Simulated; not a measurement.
# Cs2Cl6Re, PBE: a self-consistent calculation at fixed positions

Program: an electronic-structure code (development build), plane waves with its own PAW datasets. The cell is strained, with displaced atoms. It was generated, and needn't be a real material.

## Input

Lengths are in Å, energies in eV and positions fractional. Keys for the starting density, mixing and convergence are left out.

```yaml
crystal:
  lattice:
    - [-0.167711, 4.988944, 5.187654]
    - [4.999333, 0.009471, 5.010473]
    - [5.265656, 5.078085, -0.256852]
  atoms:
    - { symbol: Cs, position: [0.236612, 0.242058, 0.262799] }
    - { symbol: Cs, position: [0.7712, 0.754504, 0.742371] }
    - { symbol: Cl, position: [0.759502, 0.276854, 0.223838] }
    - { symbol: Cl, position: [0.237071, 0.780735, 0.247913] }
    - { symbol: Cl, position: [0.223566, 0.76393, 0.777059] }
    - { symbol: Cl, position: [0.831293, 0.224468, 0.701107] }
    - { symbol: Cl, position: [0.211852, 0.228682, 0.770122] }
    - { symbol: Cl, position: [0.769804, 0.756477, 0.242624] }
    - { symbol: Re, position: [0.991648, 0.041628, 0.00977] }
kpoints:
  mp_grid: { grid: [3, 3, 3], shift: [0.5, 0.0, 0.0] }
magnetization:
  spin_polarized: false
scf:
  occupations: { method: fermi_dirac }
  lower_state_search: "off"
hamiltonian:
  pseudopotentials: { kind: paw }
  xc: pbe
basis:
  ecutwfc: 420
```

## Result

- Free energy: -28696.6068 eV per cell, -3188.5119 eV per atom (its zero depends on the PAW datasets)
- Energy extrapolated to zero smearing: -28696.4148 eV per cell
- Valence electrons: 75
- k-points at the start of the run: 14
- Spin: not polarised

Electrons near each atom are the smooth valence density's integral over a sphere (radii in Å: Cs 1.40, Cl 1.28, Re 1.40). The spheres may overlap, only waves up to 11 Å⁻¹ are summed, and the values aren't ionic charges.

| Atom | Electrons |
|---|---|
| Cs 1 | 6.70 |
| Cs 2 | 6.69 |
| Cl 3 | 6.23 |
| Cl 4 | 6.20 |
| Cl 5 | 6.18 |
| Cl 6 | 6.22 |
| Cl 7 | 6.36 |
| Cl 8 | 6.16 |
| Re 9 | 13.48 |

Long-wave Fourier components of the smooth valence density, as the integral over the cell of the density times exp(-iG·r), in electrons:

| h k l | d, Å | Re | Im |
|---|---|---|---|
| 0 0 1 | 6.181 | 13.1 | -1.07 |
| 1 0 0 | 6.039 | 20.8 | 0.08 |
| 1 1 1 | 5.795 | 12.8 | -2.86 |
| 0 1 0 | 5.780 | 15.0 | -2.91 |
| 1 1 0 | 5.213 | 10.9 | -6.81 |
| 0 1 1 | 5.202 | 9.96 | -0.69 |
| 1 0 1 | 5.028 | 11.1 | 1.67 |
| 1 0 -1 | 3.845 | 8.74 | -3.36 |
| 1 1 2 | 3.649 | 8.78 | -3.46 |
| 0 1 -1 | 3.645 | 8.88 | -1.96 |
| 2 1 1 | 3.593 | 9.79 | -1.36 |
| 1 -1 0 | 3.583 | 9.63 | 2.73 |
| 1 2 1 | 3.539 | 7.67 | -4.87 |
| 1 1 -1 | 3.225 | 7.91 | -1.23 |

This state isn't known to be the ground state.
